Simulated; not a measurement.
# Cu4O2Cl4, a composed functional: a self-consistent calculation at fixed positions

Program: an electronic-structure code (development build), plane waves with its own PAW datasets. The cell matches entry 2002180 of the Crystallography Open Database, at 0.985 times its volume per atom.

## Input

Lengths are in Å, energies in eV and positions fractional. Keys for the starting density, mixing and convergence are left out.

```yaml
crystal:
  lattice:
    - [0.0, 4.7777117, 3.71251533]
    - [4.8254739, 0.0, 3.71251533]
    - [4.8254739, 4.7777117, 0.0]
  atoms:
    - { symbol: Cu, position: [0.0, 0.0, 0.0] }
    - { symbol: Cu, position: [0.0, 0.0, 0.5] }
    - { symbol: Cu, position: [0.5, 0.0, 0.0] }
    - { symbol: Cu, position: [0.0, 0.5, 0.0] }
    - { symbol: O, position: [0.125, 0.125, 0.125] }
    - { symbol: O, position: [0.875, 0.875, 0.875] }
    - { symbol: Cl, position: [0.426, 0.824, 0.824] }
    - { symbol: Cl, position: [0.824, 0.426, 0.426] }
    - { symbol: Cl, position: [0.574, 0.176, 0.176] }
    - { symbol: Cl, position: [0.176, 0.574, 0.574] }
kpoints:
  mp_grid: { grid: [4, 4, 4], shift: [0.0, 0.0, 0.0] }
magnetization:
  spin_polarized: false
scf:
  occupations: { method: tetrahedron }
  lower_state_search: "off"
hamiltonian:
  pseudopotentials: { kind: paw }
  xc: { exchange: r2scan, correlation: pbe }
basis:
  ecutwfc: 500
```

## Result

- Free energy: -31995.8163 eV per cell, -3199.5816 eV per atom (its zero depends on the PAW datasets)
- Valence electrons: 116
- k-points at the start of the run: 18
- Spin: not polarised

Electrons near each atom are the smooth valence density's integral over a sphere (radii in Å: Cu 1.40, O 0.95, Cl 1.28). The spheres may overlap, only waves up to 11 Å⁻¹ are summed, and the values aren't ionic charges.

| Atom | Electrons |
|---|---|
| Cu 1 | 18.82 |
| Cu 2 | 18.82 |
| Cu 3 | 18.82 |
| Cu 4 | 18.82 |
| O 5 | 5.72 |
| O 6 | 5.72 |
| Cl 7 | 6.27 |
| Cl 8 | 6.27 |
| Cl 9 | 6.27 |
| Cl 10 | 6.27 |

Long-wave Fourier components of the smooth valence density, as the integral over the cell of the density times exp(-iG·r), in electrons:

| h k l | d, Å | Re | Im |
|---|---|---|---|
| 1 1 1 | 5.011 | -36.6 | 0.00 |
| 0 0 1 | 5.011 | 36.6 | 0.00 |
| 0 1 0 | 5.011 | 36.6 | 0.00 |
| 1 0 0 | 5.011 | 36.6 | 0.00 |
| 1 1 2 | 3.395 | 3.61 | 0.00 |
| 1 -1 0 | 3.395 | -3.61 | 0.00 |
| 1 0 -1 | 2.942 | -2.14 | 0.00 |
| 1 2 1 | 2.942 | 2.14 | 0.00 |
| 2 1 1 | 2.932 | -22.3 | 0.00 |
| 0 1 -1 | 2.932 | 22.3 | 0.00 |
| 1 2 2 | 2.820 | 14.8 | 0.00 |
| 0 1 2 | 2.820 | 14.8 | 0.00 |
| 0 2 1 | 2.820 | 14.8 | 0.00 |
| 1 -1 -1 | 2.820 | -14.8 | 0.00 |

This state isn't known to be the ground state.
